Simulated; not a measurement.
# Ir2Si2Sm, PBE: a self-consistent calculation at fixed positions

Program: an electronic-structure code (development build), plane waves with its own PAW datasets. The cell matches entry 1539471 of the Crystallography Open Database, at 1.014 times its volume per atom.

## Input

Lengths are in Å, energies in eV and positions fractional. Keys for the starting density, mixing and convergence are left out.

```yaml
crystal:
  lattice:
    - [-2.04102027, 2.04102027, 5.03146912]
    - [2.04102027, -2.04102027, 5.03146912]
    - [2.04102027, 2.04102027, -5.03146912]
  atoms:
    - { symbol: Ir, position: [0.75, 0.25, 0.5] }
    - { symbol: Ir, position: [0.25, 0.75, 0.5] }
    - { symbol: Si, position: [0.375, 0.375, 0.0] }
    - { symbol: Si, position: [0.625, 0.625, 0.0] }
    - { symbol: Sm, position: [0.0, 0.0, 0.0] }
kpoints:
  mp_grid: { grid: [5, 5, 6], shift: [0.0, 0.0, 0.5] }
magnetization:
  spin_polarized: true
scf:
  occupations: { method: fermi_dirac }
hamiltonian:
  pseudopotentials: { kind: paw }
  xc: pbe
basis:
  ecutwfc: 420
```

## Result

- Free energy: -33391.8026 eV per cell, -6678.3605 eV per atom (its zero depends on the PAW datasets)
- Energy extrapolated to zero smearing: -33391.6847 eV per cell
- Valence electrons: 58
- k-points at the start of the run: 45
- Spin: collinear
- Total spin moment of the cell: about 5.6 μB

Electrons near each atom are the smooth valence density's integral over a sphere (radii in Å: Ir 1.40, Si 1.40, Sm 1.40). The spheres may overlap, only waves up to 11 Å⁻¹ are summed, and the values aren't ionic charges. The spin moments are the program's own, from other spheres that don't overlap.

| Atom | Electrons | Spin moment, μB |
|---|---|---|
| Ir 1 | 16.27 | -0.02 |
| Ir 2 | 16.27 | -0.02 |
| Si 3 | 4.03 | -0.01 |
| Si 4 | 4.03 | -0.01 |
| Sm 5 | 13.78 | 5.49 |

Long-wave Fourier components of the smooth valence density, as its integral over the cell times exp(-iG·r), in electrons:

| h k l | d, Å | Re | Im |
|---|---|---|---|
| 1 1 -1 | 5.032 | -15.4 | 0.00 |
| 0 1 0 | 3.783 | 8.04 | 0.00 |
| 0 1 -1 | 3.783 | 8.04 | 0.00 |
| 1 0 0 | 3.783 | 8.04 | 0.00 |
| 1 0 -1 | 3.783 | 8.04 | 0.00 |
| 1 -1 0 | 2.886 | -8.88 | 0.00 |
| 0 0 1 | 2.886 | -8.89 | 0.00 |
| 1 2 -2 | 2.592 | 8.37 | 0.00 |
| 1 2 -1 | 2.592 | 8.37 | 0.00 |
| 2 1 -1 | 2.592 | 8.37 | 0.00 |
| 2 1 -2 | 2.592 | 8.37 | 0.00 |
| 2 2 -2 | 2.516 | 22.1 | 0.00 |
| 0 2 -1 | 2.504 | 23.2 | 0.00 |
| 1 1 0 | 2.504 | 23.2 | 0.00 |

This state isn't known to be the ground state. An open f shell has many self-consistent states, and a run often ends in a higher one.
